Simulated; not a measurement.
# Ni2F4, a composed functional: a self-consistent calculation at fixed positions

Program: an electronic-structure code (development build), plane waves with its own PAW datasets. The cell is a known structure type with other elements put in, then strained and with its atoms displaced. It was generated, and needn't be a real material.

## Input

Lengths are in Å, energies in eV and positions fractional. Keys for the starting density, mixing and convergence are left out.

```yaml
crystal:
  lattice:
    - [3.253842, -0.014281, -0.112658]
    - [-0.019719, 4.484779, 0.005742]
    - [0.373273, 0.003445, 4.065372]
  atoms:
    - { symbol: Ni, position: [0.972811, 0.02745, 0.946649], spin: 2.0 }
    - { symbol: Ni, position: [0.559705, 0.515708, 0.524766], spin: -2.0 }
    - { symbol: F, position: [0.980803, 0.311416, 0.35303] }
    - { symbol: F, position: [0.503306, 0.79985, 0.211886] }
    - { symbol: F, position: [0.110868, 0.748826, 0.671785] }
    - { symbol: F, position: [0.476251, 0.224193, 0.824073] }
kpoints:
  mp_grid: { grid: [6, 4, 5], shift: [0, 0, 0] }
magnetization:
  spin_polarized: true
scf:
  occupations: { method: fermi_dirac }
hamiltonian:
  pseudopotentials: { kind: paw }
  xc:
    exchange: pbe
    correlation: pbe
    exx: [{ coeff: 0.327, omega: 0.492 }, { coeff: 0.059 }]
basis:
  ecutwfc: 420
```

## Result

- Free energy: -14908.5397 eV per cell, -2484.7566 eV per atom (its zero depends on the PAW datasets)
- Energy extrapolated to zero smearing: -14908.5397 eV per cell
- Valence electrons: 64
- k-points at the start of the run: 62
- Spin: collinear
- Total spin moment of the cell: about 0.0 μB

Electrons near each atom are the smooth valence density's integral over a sphere (radii in Å: Ni 1.38, F 0.96). The spheres may overlap, only waves up to 11 Å⁻¹ are summed, and the values aren't ionic charges. The spin moments are the program's own, from other spheres that don't overlap.

| Atom | Electrons | Spin moment, μB |
|---|---|---|
| Ni 1 | 18.08 | 1.67 |
| Ni 2 | 18.63 | -1.68 |
| F 3 | 6.86 | -0.04 |
| F 4 | 6.83 | 0.01 |
| F 5 | 6.91 | -0.01 |
| F 6 | 6.89 | 0.03 |

Long-wave Fourier components of the smooth valence density, as its integral over the cell times exp(-iG·r), in electrons:

| h k l | d, Å | Re | Im |
|---|---|---|---|
| 0 1 0 | 4.485 | 0.38 | -0.84 |
| 0 0 1 | 4.076 | -3.10 | 7.21 |
| 1 0 0 | 3.250 | -0.56 | 3.74 |
| 0 1 1 | 3.020 | 29.3 | -1.12 |
| 0 1 -1 | 3.013 | 26.1 | -7.22 |
| 1 -1 0 | 2.643 | 16.7 | 1.18 |
| 1 1 0 | 2.621 | 22.4 | -6.72 |
| 1 0 1 | 2.615 | 17.6 | 0.44 |
| 1 0 -1 | 2.474 | 11.8 | -3.71 |
| 1 -1 1 | 2.265 | 15.4 | 10.7 |
| 1 1 1 | 2.253 | -14.7 | 16.2 |
| 0 2 0 | 2.242 | 6.37 | -1.86 |
| 1 -1 -1 | 2.173 | -11.6 | -0.62 |
| 1 1 -1 | 2.159 | 12.4 | -1.91 |

This state isn't known to be the ground state.
